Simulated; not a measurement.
# Dy2N2, PBE +U: a self-consistent calculation at fixed positions

Program: an electronic-structure code (development build), plane waves with its own PAW datasets. The cell is a known structure type with other elements put in, at an estimated volume. It was generated, and needn't be a real material.

## Input

Lengths are in Å, energies in eV and positions fractional. Keys for the starting density, mixing and convergence are left out.

```yaml
crystal:
  lattice:
    - [4.88984768, 2.44492384, 2.44492384]
    - [2.44492384, 4.88984768, 2.44492384]
    - [2.44492384, 2.44492384, 4.88984768]
  atoms:
    - { symbol: Dy, position: [0.0, 0.0, 0.0], spin: 5.0 }
    - { symbol: Dy, position: [0.5, 0.5, 0.5], spin: 5.0 }
    - { symbol: "N", position: [0.25, 0.25, 0.25] }
    - { symbol: "N", position: [0.75, 0.75, 0.75] }
kpoints:
  mp_grid: { grid: [6, 6, 6], shift: [0.0, 0.0, 0.0] }
magnetization:
  spin_polarized: true
scf:
  occupations: { method: fermi_dirac }
hamiltonian:
  pseudopotentials: { kind: paw }
  xc: pbe
  hubbard:
    projectors: all-electron-ortho-atomic
    sites: [{ species: Dy, l: f, u_eff: 3.33 }]
basis:
  ecutwfc: 420
```

## Result

- Free energy: -21984.1471 eV per cell, -5496.0368 eV per atom (its zero depends on the PAW datasets)
- Energy extrapolated to zero smearing: -21984.1442 eV per cell
- Valence electrons: 50
- k-points at the start of the run: 112 (the crystal's symmetry wasn't imposed)
- Spin: collinear
- Total spin moment of the cell: about 10.0 μB

Electrons near each atom are the smooth valence density's integral over a sphere (radii in Å: Dy 1.40, N 1.02). The spheres may overlap, only waves up to 11 Å⁻¹ are summed, and the values aren't ionic charges. The spin moments are the program's own, from other spheres that don't overlap.

| Atom | Electrons | Spin moment, μB |
|---|---|---|
| Dy 1 | 17.89 | 4.94 |
| Dy 2 | 17.89 | 4.94 |
| N 3 | 4.83 | -0.05 |
| N 4 | 4.83 | -0.05 |

Long-wave Fourier components of the smooth valence density, as its integral over the cell times exp(-iG·r), in electrons:

| h k l | d, Å | Re | Im |
|---|---|---|---|
| 0 1 1 | 2.823 | 17.3 | 0.00 |
| 2 2 2 | 2.823 | 17.3 | 0.00 |
| 1 0 1 | 2.823 | 17.3 | 0.00 |
| 1 1 0 | 2.823 | 17.3 | 0.00 |
| 1 1 2 | 2.445 | 26.9 | 0.00 |
| 1 2 1 | 2.445 | 26.9 | 0.00 |
| 2 1 1 | 2.445 | 26.9 | 0.00 |
| 2 1 2 | 2.244 | -0.03 | 0.00 |
| 2 2 1 | 2.244 | 0.03 | 0.00 |
| 1 -1 0 | 1.729 | 16.8 | 0.00 |
| 2 3 3 | 1.729 | 16.7 | 0.00 |
| 3 2 3 | 1.729 | 16.8 | 0.00 |
| 0 1 -1 | 1.729 | 16.8 | 0.00 |
| 1 0 -1 | 1.729 | 16.8 | 0.00 |

This state isn't known to be the ground state. An open f shell has many self-consistent states, and a run often ends in a higher one.
